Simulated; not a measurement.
# Lu4Ba3O9, PBE: a self-consistent calculation at fixed positions

Program: an electronic-structure code (development build), plane waves with its own PAW datasets. The cell is strained, with displaced atoms. It was generated, and needn't be a real material.

## Input

Lengths are in Å, energies in eV and positions fractional. Keys for the starting density, mixing and convergence are left out.

```yaml
crystal:
  lattice:
    - [2.943087, 5.203667, 0.128428]
    - [-2.890667, 5.173402, 0.093476]
    - [0.030351, -3.283718, 8.230174]
  atoms:
    - { symbol: Lu, position: [0.427268, 0.437253, 0.315052] }
    - { symbol: Ba, position: [0.985063, 0.003453, 0.001135] }
    - { symbol: Lu, position: [0.867623, 0.881582, 0.606551] }
    - { symbol: Ba, position: [0.17651, 0.172386, 0.533527] }
    - { symbol: Lu, position: [0.729396, 0.722312, 0.200171] }
    - { symbol: Lu, position: [0.310232, 0.317855, 0.951936] }
    - { symbol: Ba, position: [0.59366, 0.580895, 0.762895] }
    - { symbol: O, position: [0.150941, 0.026262, 0.769975] }
    - { symbol: O, position: [0.604278, 0.151285, 0.776178] }
    - { symbol: O, position: [0.039802, 0.5879, 0.778303] }
    - { symbol: O, position: [0.112922, 0.605887, 0.417168] }
    - { symbol: O, position: [0.733832, 0.10766, 0.419263] }
    - { symbol: O, position: [0.579051, 0.712361, 0.4101] }
    - { symbol: O, position: [0.063791, 0.463862, 0.11457] }
    - { symbol: O, position: [0.565727, 0.059776, 0.111849] }
    - { symbol: O, position: [0.47906, 0.569087, 0.115732] }
kpoints:
  mp_grid: { grid: [4, 4, 2], shift: [0.5, 0.5, 0.5] }
magnetization:
  spin_polarized: false
scf:
  occupations: { method: fermi_dirac }
  lower_state_search: "off"
hamiltonian:
  pseudopotentials: { kind: paw }
  xc: pbe
basis:
  ecutwfc: 420
```

## Result

- Free energy: -81910.5315 eV per cell, -5119.4082 eV per atom (its zero depends on the PAW datasets)
- Energy extrapolated to zero smearing: -81910.5315 eV per cell
- Valence electrons: 184
- k-points at the start of the run: 16
- Spin: not polarised

Electrons near each atom are the smooth valence density's integral over a sphere (radii in Å: Lu 1.40, Ba 1.40, O 0.95). The spheres may overlap, only waves up to 11 Å⁻¹ are summed, and the values aren't ionic charges.

| Atom | Electrons |
|---|---|
| Lu 1 | 23.53 |
| Ba 2 | 7.49 |
| Lu 3 | 23.23 |
| Ba 4 | 7.45 |
| Lu 5 | 23.62 |
| Lu 6 | 23.45 |
| Ba 7 | 7.42 |
| O 8 | 5.70 |
| O 9 | 5.73 |
| O 10 | 5.71 |
| O 11 | 5.76 |
| O 12 | 5.72 |
| O 13 | 5.68 |
| O 14 | 5.82 |
| O 15 | 5.80 |
| O 16 | 5.78 |

Long-wave Fourier components of the smooth valence density, as its integral over the cell times exp(-iG·r), in electrons:

| h k l | d, Å | Re | Im |
|---|---|---|---|
| 0 0 1 | 8.298 | 3.56 | -15.3 |
| 1 1 -1 | 5.034 | -16.9 | -11.3 |
| 1 0 0 | 5.032 | -13.9 | 7.44 |
| 0 1 0 | 4.972 | -15.2 | 6.98 |
| 1 1 0 | 4.860 | -20.3 | 48.2 |
| 1 0 -1 | 4.673 | -20.8 | -49.2 |
| 0 1 -1 | 4.672 | -25.3 | -51.5 |
| 0 0 2 | 4.149 | -8.93 | -3.59 |
| 1 0 1 | 4.008 | -1.63 | 10.6 |
| 0 1 1 | 3.948 | -1.09 | 11.1 |
| 1 1 -2 | 3.903 | 2.54 | -6.66 |
| 1 1 1 | 3.670 | -22.6 | -1.70 |
| 0 1 -2 | 3.531 | -14.2 | 2.72 |
| 1 0 -2 | 3.511 | -18.4 | 1.57 |

This state isn't known to be the ground state.
